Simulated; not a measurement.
# Nb5Sr2O9, PBE: a self-consistent calculation at fixed positions

Program: an electronic-structure code (development build), plane waves with its own PAW datasets. The cell is a slab in vacuum. It was generated, and needn't be a real material.

## Input

Lengths are in Å, energies in eV and positions fractional. Keys for the starting density, mixing and convergence are left out.

```yaml
crystal:
  lattice:
    - [4.095776, 0.0, 0.0]
    - [0.395136, -4.20136, 0.0]
    - [0.0, 0.0, 24.536975]
  atoms:
    - { symbol: Nb, position: [0.292883, 0.020821, 0.369746] }
    - { symbol: Nb, position: [0.791735, 0.521007, 0.369633] }
    - { symbol: Nb, position: [0.335299, 0.518922, 0.287011] }
    - { symbol: Nb, position: [0.246284, 0.529495, 0.4515] }
    - { symbol: Nb, position: [0.414396, 0.506473, 0.121015] }
    - { symbol: Sr, position: [0.885435, 0.007487, 0.205765] }
    - { symbol: Sr, position: [0.974036, 0.006731, 0.038139] }
    - { symbol: O, position: [0.79341, 0.023155, 0.367524] }
    - { symbol: O, position: [0.337844, 0.01778, 0.282233] }
    - { symbol: O, position: [0.837813, 0.515162, 0.281109] }
    - { symbol: O, position: [0.245942, 0.026132, 0.455833] }
    - { symbol: O, position: [0.721891, 0.535157, 0.45764] }
    - { symbol: O, position: [0.386841, 0.516238, 0.199448] }
    - { symbol: O, position: [0.48739, 0.496714, 0.042729] }
    - { symbol: O, position: [0.433131, 0.008919, 0.121711] }
    - { symbol: O, position: [0.93395, 0.506115, 0.122479] }
kpoints:
  mp_grid: { grid: [5, 4, 1], shift: [0.0, 0.0, 0.0] }
magnetization:
  spin_polarized: false
scf:
  occupations: { method: fermi_dirac }
  lower_state_search: "off"
hamiltonian:
  pseudopotentials: { kind: paw }
  xc: pbe
basis:
  ecutwfc: 420
```

## Result

- Free energy: -34971.6532 eV per cell, -2185.7283 eV per atom (its zero depends on the PAW datasets)
- Energy extrapolated to zero smearing: -34971.5795 eV per cell
- Valence electrons: 139
- k-points at the start of the run: 11
- Spin: not polarised

Electrons near each atom are the smooth valence density's integral over a sphere (radii in Å: Nb 1.40, Sr 1.40, O 0.95). The spheres may overlap, only waves up to 11 Å⁻¹ are summed, and the values aren't ionic charges.

| Atom | Electrons |
|---|---|
| Nb 1 | 11.82 |
| Nb 2 | 11.74 |
| Nb 3 | 11.74 |
| Nb 4 | 11.61 |
| Nb 5 | 11.98 |
| Sr 6 | 7.99 |
| Sr 7 | 7.93 |
| O 8 | 5.83 |
| O 9 | 5.74 |
| O 10 | 5.76 |
| O 11 | 5.69 |
| O 12 | 5.72 |
| O 13 | 5.74 |
| O 14 | 5.64 |
| O 15 | 5.68 |
| O 16 | 5.72 |

Long-wave Fourier components of the smooth valence density, as its integral over the cell times exp(-iG·r), in electrons:

| h k l | d, Å | Re | Im |
|---|---|---|---|
| 0 0 1 | 24.537 | -12.9 | -90.7 |
| 0 0 2 | 12.268 | -2.20 | 14.0 |
| 0 0 3 | 8.179 | 5.73 | -35.8 |
| 0 0 4 | 6.134 | -13.5 | -1.44 |
| 0 0 5 | 4.907 | -6.45 | -9.59 |
| 0 1 0 | 4.201 | -19.6 | 2.33 |
| 0 1 1 | 4.141 | 2.82 | 10.9 |
| 0 1 -1 | 4.141 | 0.20 | -14.2 |
| 0 0 6 | 4.090 | -2.80 | 11.0 |
| 1 0 0 | 4.078 | -9.86 | -14.9 |
| 1 0 1 | 4.023 | -12.7 | 12.2 |
| 1 0 -1 | 4.023 | 5.00 | -3.60 |
| 0 1 2 | 3.975 | -0.73 | 4.61 |
| 0 1 -2 | 3.975 | 0.36 | -4.10 |

This state isn't known to be the ground state.
